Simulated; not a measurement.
# V2Na2F4O4, r2SCAN: a self-consistent calculation at fixed positions

Program: an electronic-structure code (development build), plane waves with its own PAW datasets. The cell is strained, with displaced atoms. It was generated, and needn't be a real material.

## Input

Lengths are in Å, energies in eV and positions fractional. Keys for the starting density, mixing and convergence are left out.

```yaml
crystal:
  lattice:
    - [6.38954912, -0.00174691, -0.02386497]
    - [-0.00099428, 3.60248221, -0.00481651]
    - [-2.5381491, -0.00827633, 6.78401571]
  atoms:
    - { symbol: V, position: [0.38792391, 0.23655406, 0.27898923] }
    - { symbol: V, position: [0.63413991, 0.74569162, 0.71306408] }
    - { symbol: Na, position: [0.13640719, 0.25178705, 0.70497595] }
    - { symbol: Na, position: [0.8771042, 0.72051036, 0.2743169] }
    - { symbol: F, position: [0.13673263, 0.2251642, 0.39927842] }
    - { symbol: F, position: [0.87598561, 0.73509697, 0.60950773] }
    - { symbol: F, position: [0.64345847, 0.24768824, 0.24023749] }
    - { symbol: F, position: [0.37445484, 0.73774879, 0.7542627] }
    - { symbol: O, position: [0.57883025, 0.24959711, 0.63757405] }
    - { symbol: O, position: [0.41476413, 0.73246124, 0.3533987] }
    - { symbol: O, position: [0.21382118, 0.26247981, 0.04781578] }
    - { symbol: O, position: [0.77907668, 0.76391367, 0.93632793] }
kpoints:
  mp_grid: { grid: [3, 5, 3], shift: [0.0, 0.0, 0.5] }
magnetization:
  spin_polarized: false
scf:
  occupations: { method: fermi_dirac }
  lower_state_search: "off"
hamiltonian:
  pseudopotentials: { kind: paw }
  xc: r2scan
basis:
  ecutwfc: 500
```

## Result

- Free energy: -14335.8985 eV per cell, -1194.6582 eV per atom (its zero depends on the PAW datasets)
- Energy extrapolated to zero smearing: -14335.8985 eV per cell
- Valence electrons: 96
- k-points at the start of the run: 23
- Spin: not polarised

Electrons near each atom are the smooth valence density's integral over a sphere (radii in Å: V 1.40, Na 1.40, F 0.96, O 0.95). The spheres may overlap, only waves up to 11 Å⁻¹ are summed, and the values aren't ionic charges.

| Atom | Electrons |
|---|---|
| V 1 | 13.99 |
| V 2 | 14.45 |
| Na 3 | 8.38 |
| Na 4 | 8.33 |
| F 5 | 6.73 |
| F 6 | 6.75 |
| F 7 | 6.78 |
| F 8 | 6.78 |
| O 9 | 5.73 |
| O 10 | 5.73 |
| O 11 | 5.64 |
| O 12 | 5.78 |

Long-wave Fourier components of the smooth valence density, as its integral over the cell times exp(-iG·r), in electrons:

| h k l | d, Å | Re | Im |
|---|---|---|---|
| 0 0 1 | 6.774 | -14.8 | 0.33 |
| 1 0 0 | 5.976 | -12.0 | 0.53 |
| 1 0 -1 | 5.564 | 9.25 | 0.33 |
| 1 0 1 | 3.856 | -5.11 | 1.03 |
| 0 1 0 | 3.603 | -1.38 | -0.10 |
| 1 0 -2 | 3.531 | 7.69 | -1.28 |
| 0 0 2 | 3.387 | -31.9 | -2.38 |
| 0 1 -1 | 3.184 | 17.5 | 0.95 |
| 2 0 -1 | 3.181 | -26.6 | 2.79 |
| 0 1 1 | 3.177 | -17.1 | 0.09 |
| 1 -1 0 | 3.087 | 24.9 | -1.98 |
| 1 1 0 | 3.083 | -25.7 | -0.19 |
| 1 1 -1 | 3.025 | -14.7 | 2.86 |
| 1 -1 -1 | 3.023 | 17.1 | -1.61 |

This state isn't known to be the ground state.
